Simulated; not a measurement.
# SF5Rb2KCr, PBE +U: a self-consistent calculation at fixed positions

Program: an electronic-structure code (development build), plane waves with its own PAW datasets. The cell is a crystal's, with a point defect. It was generated, and needn't be a real material.

## Input

Lengths are in Å, energies in eV and positions fractional. Keys for the starting density, mixing and convergence are left out.

```yaml
crystal:
  lattice:
    - [-0.023366, 4.398157, 4.463361]
    - [4.408997, 0.008567, 4.431428]
    - [4.450141, 4.407367, -0.032576]
  atoms:
    - { symbol: S, position: [0.791184, 0.21755, 0.20675] }
    - { symbol: F, position: [0.22404, 0.789438, 0.198701] }
    - { symbol: F, position: [0.221042, 0.774107, 0.791756] }
    - { symbol: F, position: [0.807266, 0.204972, 0.775354] }
    - { symbol: F, position: [0.212358, 0.231976, 0.752616] }
    - { symbol: F, position: [0.779562, 0.79417, 0.207286] }
    - { symbol: Rb, position: [0.256891, 0.230109, 0.260171] }
    - { symbol: Rb, position: [0.759285, 0.732449, 0.758803] }
    - { symbol: K, position: [0.493309, 0.517463, 0.496412] }
    - { symbol: Cr, position: [0.991436, 0.992121, 0.000523], spin: 3.0 }
kpoints:
  mp_grid: { grid: [4, 4, 4], shift: [0.0, 0.0, 0.0] }
magnetization:
  spin_polarized: true
scf:
  occupations: { method: fermi_dirac, width: 0.0767 }
  lower_state_search: "off"
hamiltonian:
  pseudopotentials: { kind: paw }
  xc: pbe
  hubbard:
    projectors: all-electron-ortho-atomic
    sites: [{ species: Cr, l: d, u_eff: 1.02 }]
basis:
  ecutwfc: 420
```

## Result

- Free energy: -16401.5574 eV per cell, -1640.1557 eV per atom (its zero depends on the PAW datasets)
- Energy extrapolated to zero smearing: -16401.5216 eV per cell
- Valence electrons: 82
- k-points at the start of the run: 36
- Spin: collinear
- Total spin moment of the cell: about 2.0 μB

Electrons near each atom are the smooth valence density's integral over a sphere (radii in Å: S 1.32, F 0.96, Rb 1.40, K 1.40, Cr 1.40). The spheres may overlap, only waves up to 11 Å⁻¹ are summed, and the values aren't ionic charges. The spin moments are the program's own, from other spheres that don't overlap.

| Atom | Electrons | Spin moment, μB |
|---|---|---|
| S 1 | 5.75 | -0.11 |
| F 2 | 6.73 | 0.01 |
| F 3 | 6.73 | 0.01 |
| F 4 | 6.75 | 0.02 |
| F 5 | 6.69 | 0.00 |
| F 6 | 6.74 | 0.02 |
| Rb 7 | 7.47 | 0.00 |
| Rb 8 | 7.47 | 0.00 |
| K 9 | 7.98 | 0.00 |
| Cr 10 | 15.02 | 1.71 |

Eigenvalues of the Hubbard occupation matrices (spin up; spin down):

- Cr 10 3d: 0.28 0.46 0.68 0.83 0.98; 0.12 0.21 0.22 0.23 0.38

Long-wave Fourier components of the smooth valence density, as its integral over the cell times exp(-iG·r), in electrons:

| h k l | d, Å | Re | Im |
|---|---|---|---|
| 0 0 1 | 5.152 | 12.5 | 2.12 |
| 1 0 0 | 5.137 | 13.2 | -1.91 |
| 1 1 1 | 5.102 | 13.4 | 3.43 |
| 0 1 0 | 5.089 | 12.6 | 3.05 |
| 1 1 0 | 4.463 | 17.3 | -0.52 |
| 0 1 1 | 4.441 | 21.4 | 1.62 |
| 1 0 1 | 4.399 | 17.8 | 3.96 |
| 1 0 -1 | 3.171 | 16.6 | -1.09 |
| 0 1 -1 | 3.133 | 11.6 | 4.63 |
| 2 1 1 | 3.133 | 12.1 | 0.65 |
| 1 1 2 | 3.131 | 16.9 | 2.91 |
| 1 2 1 | 3.126 | 16.5 | 2.85 |
| 1 -1 0 | 3.119 | 16.9 | 1.26 |
| 1 1 -1 | 2.698 | 3.52 | -0.94 |

This state isn't known to be the ground state.
